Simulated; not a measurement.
# Pd2Ca, a composed functional: a self-consistent calculation at fixed positions

Program: an electronic-structure code (development build), plane waves with its own PAW datasets. The cell is strained, with displaced atoms. It was generated, and needn't be a real material.

## Input

Lengths are in Å, energies in eV and positions fractional. Keys for the starting density, mixing and convergence are left out.

```yaml
crystal:
  lattice:
    - [0.070389, 4.255255, -0.057861]
    - [4.214434, 0.070389, -0.069724]
    - [2.223585, 2.230185, -4.754917]
  atoms:
    - { symbol: Pd, position: [0.753146, 0.253799, 0.509182], spin: 1.0 }
    - { symbol: Pd, position: [0.2656, 0.742398, 0.487439], spin: 1.0 }
    - { symbol: Ca, position: [0.988431, 0.019169, 0.993791] }
kpoints:
  mp_grid: { grid: [3, 3, 2], shift: [0, 0, 0] }
magnetization:
  spin_polarized: true
scf:
  occupations: { method: fermi_dirac }
hamiltonian:
  pseudopotentials: { kind: paw }
  xc:
    exchange: pbe
    correlation: pbe
    exx: { coeff: 0.413, omega: 0.216 }
basis:
  ecutwfc: 420
```

## Result

The hybrid ran on the mesh above. Its free energy and density were then corrected to a 5×5×4 mesh, by adding the change that a PBE run showed between the two meshes.

- Free energy: -15772.9958 eV per cell, -5257.6653 eV per atom (its zero depends on the PAW datasets)
- Valence electrons: 46
- k-points at the start of the run: 10
- Spin: collinear
- Total spin moment of the cell: about 0.1 μB

Electrons near each atom are the smooth valence density's integral over a sphere (radii in Å: Pd 1.40, Ca 1.40). The spheres may overlap, only waves up to 11 Å⁻¹ are summed, and the values aren't ionic charges. The spin moments are the program's own, from other spheres that don't overlap.

| Atom | Electrons | Spin moment, μB |
|---|---|---|
| Pd 1 | 17.16 | 0.06 |
| Pd 2 | 17.16 | 0.06 |
| Ca 3 | 8.28 | 0.00 |

Long-wave Fourier components of the smooth valence density, as its integral over the cell times exp(-iG·r), in electrons:

| h k l | d, Å | Re | Im |
|---|---|---|---|
| 0 0 1 | 4.688 | -22.7 | -0.03 |
| 1 0 1 | 3.913 | 5.81 | 0.78 |
| 0 1 1 | 3.890 | 9.52 | -0.47 |
| 1 0 0 | 3.834 | 5.46 | 0.54 |
| 0 1 0 | 3.795 | 5.49 | -0.80 |
| 1 1 1 | 3.042 | -18.0 | 0.81 |
| 1 -1 0 | 2.945 | -17.5 | 2.71 |
| 1 1 2 | 2.604 | 25.4 | -0.38 |
| 1 0 2 | 2.551 | 6.69 | 0.64 |
| 0 1 2 | 2.550 | 1.31 | -0.31 |
| 1 1 0 | 2.503 | 24.5 | -1.15 |
| 1 -1 -1 | 2.498 | 24.3 | -0.86 |
| 1 -1 1 | 2.489 | 24.3 | -0.10 |
| 1 0 -1 | 2.486 | 6.75 | 0.00 |

This state isn't known to be the ground state.
